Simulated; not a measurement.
# Nb6Rh2, BLYP with spin-orbit coupling: a self-consistent calculation at fixed positions

Program: an electronic-structure code (development build), plane waves with its own PAW datasets. The cell is a known structure type with other elements put in, at an estimated volume. It was generated, and needn't be a real material.

## Input

Lengths are in Å, energies in eV and positions fractional. Keys for the starting density, mixing and convergence are left out.

```yaml
crystal:
  lattice:
    - [5.088816, 0.0, 0.0]
    - [0.0, 5.088816, 0.0]
    - [0.0, 0.0, 5.088816]
  atoms:
    - { symbol: Nb, position: [0.25, 0.0, 0.5], spin: 1, spin_axis: [1.0, 0.0, 0.0] }
    - { symbol: Nb, position: [0.5, 0.75, 0.0], spin: 1, spin_axis: [-0.5, 0.86602, 0.0] }
    - { symbol: Nb, position: [0.75, 0.0, 0.5], spin: 1, spin_axis: [-0.49999, -0.86603, 0.0] }
    - { symbol: Nb, position: [0.5, 0.25, 0.0], spin: 1, spin_axis: [1.0, 1.0e-05, 0.0] }
    - { symbol: Nb, position: [0.0, 0.5, 0.75], spin: 1, spin_axis: [-0.50002, 0.86602, 0.0] }
    - { symbol: Nb, position: [0.0, 0.5, 0.25], spin: 1, spin_axis: [-0.49998, -0.86604, 0.0] }
    - { symbol: Rh, position: [0.0, 0.0, 0.0], spin: 1, spin_axis: [1.0, 3.0e-05, 0.0] }
    - { symbol: Rh, position: [0.5, 0.5, 0.5], spin: 1, spin_axis: [-0.50003, 0.86601, 0.0] }
kpoints:
  mp_grid: { grid: [4, 4, 4], shift: [0.0, 0.0, 0.0] }
magnetization:
  noncollinear: true
  spin_orbit: true
scf:
  occupations: { method: fermi_dirac, width: 0.02 }
hamiltonian:
  pseudopotentials: { kind: paw_fr }
  xc: blyp
basis:
  ecutwfc: 420
```

## Result

- Free energy: -40236.4394 eV per cell, -5029.5549 eV per atom (its zero depends on the PAW datasets)
- Energy extrapolated to zero smearing: -40236.4336 eV per cell
- Valence electrons: 112
- k-points at the start of the run: 64
- Spin: spinor wavefunctions, with every site's spin moment under 0.01 μB

Electrons near each atom are the smooth valence density's integral over a sphere (radii in Å: Nb 1.40, Rh 1.40). The spheres may overlap, only waves up to 11 Å⁻¹ are summed, and the values aren't ionic charges.

| Atom | Electrons |
|---|---|
| Nb 1 | 11.62 |
| Nb 2 | 11.62 |
| Nb 3 | 11.62 |
| Nb 4 | 11.62 |
| Nb 5 | 11.62 |
| Nb 6 | 11.62 |
| Rh 7 | 16.51 |
| Rh 8 | 16.51 |

Long-wave Fourier components of the smooth valence density, as its integral over the cell times exp(-iG·r), in electrons:

| h k l | d, Å | Re | Im |
|---|---|---|---|
| 0 1 1 | 3.598 | 8.14 | 0.00 |
| 0 1 -1 | 3.598 | 8.14 | 0.00 |
| 1 0 1 | 3.598 | 8.14 | 0.00 |
| 1 0 -1 | 3.598 | 8.14 | 0.00 |
| 1 1 0 | 3.598 | 8.14 | 0.00 |
| 1 -1 0 | 3.598 | 8.14 | 0.00 |
| 0 0 2 | 2.544 | 29.6 | 0.00 |
| 0 2 0 | 2.544 | 29.6 | 0.00 |
| 2 0 0 | 2.544 | 29.6 | 0.00 |
| 0 1 2 | 2.276 | 18.6 | 0.00 |
| 0 1 -2 | 2.276 | 18.6 | 0.00 |
| 0 2 1 | 2.276 | -18.6 | 0.00 |
| 0 2 -1 | 2.276 | -18.6 | 0.00 |
| 1 0 2 | 2.276 | -18.6 | 0.00 |

This state isn't known to be the ground state.
